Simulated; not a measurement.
# In3P6I2, a composed functional: a self-consistent calculation at fixed positions

Program: an electronic-structure code (development build), plane waves with its own PAW datasets. The cell is a crystal's, with a point defect. It was generated, and needn't be a real material.

## Input

Lengths are in Å, energies in eV and positions fractional. Keys for the starting density, mixing and convergence are left out.

```yaml
crystal:
  lattice:
    - [4.154969, 4.752776, -0.010382]
    - [4.252148, -4.838597, 0.055659]
    - [1.26408, 0.039083, -7.578161]
  atoms:
    - { symbol: In, position: [0.144951, 0.841374, 0.004701] }
    - { symbol: In, position: [0.84478, 0.110005, 0.508977] }
    - { symbol: In, position: [0.297024, 0.647044, 0.426912] }
    - { symbol: P, position: [0.193369, 0.123115, 0.67638] }
    - { symbol: P, position: [0.109117, 0.18994, 0.193081] }
    - { symbol: P, position: [0.02658, 0.46958, 0.961091] }
    - { symbol: P, position: [0.514195, 0.065034, 0.481907] }
    - { symbol: P, position: [0.424182, 0.361515, 0.234108] }
    - { symbol: P, position: [0.356719, 0.413415, 0.727114] }
    - { symbol: I, position: [0.609439, 0.885077, 0.92414] }
    - { symbol: I, position: [0.921517, 0.572144, 0.383221] }
kpoints:
  mp_grid: { grid: [3, 3, 3], shift: [0.0, 0.0, 0.5] }
magnetization:
  spin_polarized: false
scf:
  occupations: { method: fermi_dirac }
  lower_state_search: "off"
hamiltonian:
  pseudopotentials: { kind: paw }
  xc: { exchange: r2scan, correlation: pbe }
basis:
  ecutwfc: 500
```

## Result

- Free energy: -36441.2324 eV per cell, -3312.8393 eV per atom (its zero depends on the PAW datasets)
- Energy extrapolated to zero smearing: -36441.1732 eV per cell
- Valence electrons: 103
- k-points at the start of the run: 14
- Spin: not polarised

Electrons near each atom are the smooth valence density's integral over a sphere (radii in Å: In 1.40, P 1.39, I 1.40). The spheres may overlap, only waves up to 11 Å⁻¹ are summed, and the values aren't ionic charges.

| Atom | Electrons |
|---|---|
| In 1 | 11.35 |
| In 2 | 11.67 |
| In 3 | 11.55 |
| P 4 | 4.57 |
| P 5 | 4.44 |
| P 6 | 4.19 |
| P 7 | 4.65 |
| P 8 | 4.33 |
| P 9 | 4.44 |
| I 10 | 15.09 |
| I 11 | 15.27 |

Long-wave Fourier components of the smooth valence density, as its integral over the cell times exp(-iG·r), in electrons:

| h k l | d, Å | Re | Im |
|---|---|---|---|
| 0 0 1 | 7.584 | -8.68 | -7.67 |
| 0 1 0 | 6.345 | 3.77 | 13.6 |
| 1 0 0 | 6.207 | 9.58 | -5.03 |
| 0 1 1 | 5.162 | 17.3 | 27.5 |
| 1 0 1 | 5.137 | -10.9 | -15.7 |
| 1 -1 0 | 4.795 | -14.5 | 11.3 |
| 0 1 -1 | 4.617 | 12.1 | -3.00 |
| 1 0 -1 | 4.528 | -5.60 | 6.00 |
| 1 1 0 | 4.149 | -4.47 | 7.34 |
| 1 -1 1 | 4.078 | -3.84 | 2.31 |
| 1 -1 -1 | 4.028 | 15.8 | -9.88 |
| 1 1 1 | 3.912 | -7.93 | -7.70 |
| 0 0 2 | 3.792 | 27.7 | 24.2 |
| 1 0 2 | 3.438 | -2.06 | 4.57 |

This state isn't known to be the ground state.
